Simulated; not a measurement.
# La6P8, revPBE: a self-consistent calculation at fixed positions

Program: an electronic-structure code (development build), plane waves with its own PAW datasets. The cell is a known structure type with other elements put in, at an estimated volume. It was generated, and needn't be a real material.

## Input

Lengths are in Å, energies in eV and positions fractional. Keys for the starting density, mixing and convergence are left out.

```yaml
crystal:
  lattice:
    - [-7.02913, 0.0, 2.870687]
    - [0.0, 0.0, 5.741373]
    - [0.0, 8.547522, 2.870687]
  atoms:
    - { symbol: La, position: [0.50376, 0.15907, 0.16458] }
    - { symbol: La, position: [0.49624, 0.82741, 0.83542] }
    - { symbol: La, position: [0.99624, 0.91283, 0.66458] }
    - { symbol: La, position: [0.00376, 0.57365, 0.33542] }
    - { symbol: P, position: [0.8348, 0.8393, 0.9998] }
    - { symbol: P, position: [0.1652, 0.6739, 0.0002] }
    - { symbol: P, position: [0.6652, 0.9241, 0.4998] }
    - { symbol: P, position: [0.3348, 0.0891, 0.5002] }
    - { symbol: P, position: [0.3202, 0.425, 0.8456] }
    - { symbol: P, position: [0.6798, 0.5908, 0.1544] }
    - { symbol: P, position: [0.1798, 0.9952, 0.3456] }
    - { symbol: P, position: [0.8202, 0.5206, 0.6544] }
    - { symbol: La, position: [0.0, 0.25, 0.0] }
    - { symbol: La, position: [0.5, 0.5, 0.5] }
kpoints:
  mp_grid: { grid: [3, 4, 2], shift: [0.0, 0.5, 0.5] }
magnetization:
  spin_polarized: false
scf:
  occupations: { method: gaussian, width: 0.1943 }
  lower_state_search: "off"
hamiltonian:
  pseudopotentials: { kind: paw }
  xc: revpbe
basis:
  ecutwfc: 420
```

## Result

- Free energy: -43621.8972 eV per cell, -3115.8498 eV per atom (its zero depends on the PAW datasets)
- Energy extrapolated to zero smearing: -43621.7961 eV per cell
- Valence electrons: 106
- k-points at the start of the run: 12
- Spin: not polarised

Electrons near each atom are the smooth valence density's integral over a sphere (radii in Å: La 1.40, P 1.39). The spheres may overlap, only waves up to 11 Å⁻¹ are summed, and the values aren't ionic charges.

| Atom | Electrons |
|---|---|
| La 1 | 8.25 |
| La 2 | 8.25 |
| La 3 | 8.25 |
| La 4 | 8.25 |
| P 5 | 4.76 |
| P 6 | 4.76 |
| P 7 | 4.76 |
| P 8 | 4.76 |
| P 9 | 4.64 |
| P 10 | 4.64 |
| P 11 | 4.64 |
| P 12 | 4.64 |
| La 13 | 8.25 |
| La 14 | 8.25 |

Long-wave Fourier components of the smooth valence density, as its integral over the cell times exp(-iG·r), in electrons:

| h k l | d, Å | Re | Im |
|---|---|---|---|
| 1 0 -1 | 5.429 | 3.52 | 0.00 |
| 1 0 1 | 5.429 | 3.52 | 0.00 |
| 0 1 0 | 5.075 | -0.08 | 6.85 |
| 0 1 1 | 5.075 | -6.86 | -0.09 |
| 1 1 0 | 5.075 | -6.85 | -0.08 |
| 1 1 1 | 5.075 | -0.09 | 6.86 |
| 0 0 2 | 4.274 | 8.21 | 0.00 |
| 0 1 2 | 3.887 | -7.18 | -8.41 |
| 0 1 -1 | 3.887 | 8.41 | -7.18 |
| 1 1 2 | 3.887 | 8.41 | -7.18 |
| 1 1 -1 | 3.887 | -7.18 | -8.41 |
| 1 0 2 | 3.652 | 8.88 | 0.00 |
| 1 0 -2 | 3.652 | -8.88 | 0.00 |
| 1 -1 0 | 3.551 | 3.72 | -3.79 |

This state isn't known to be the ground state.
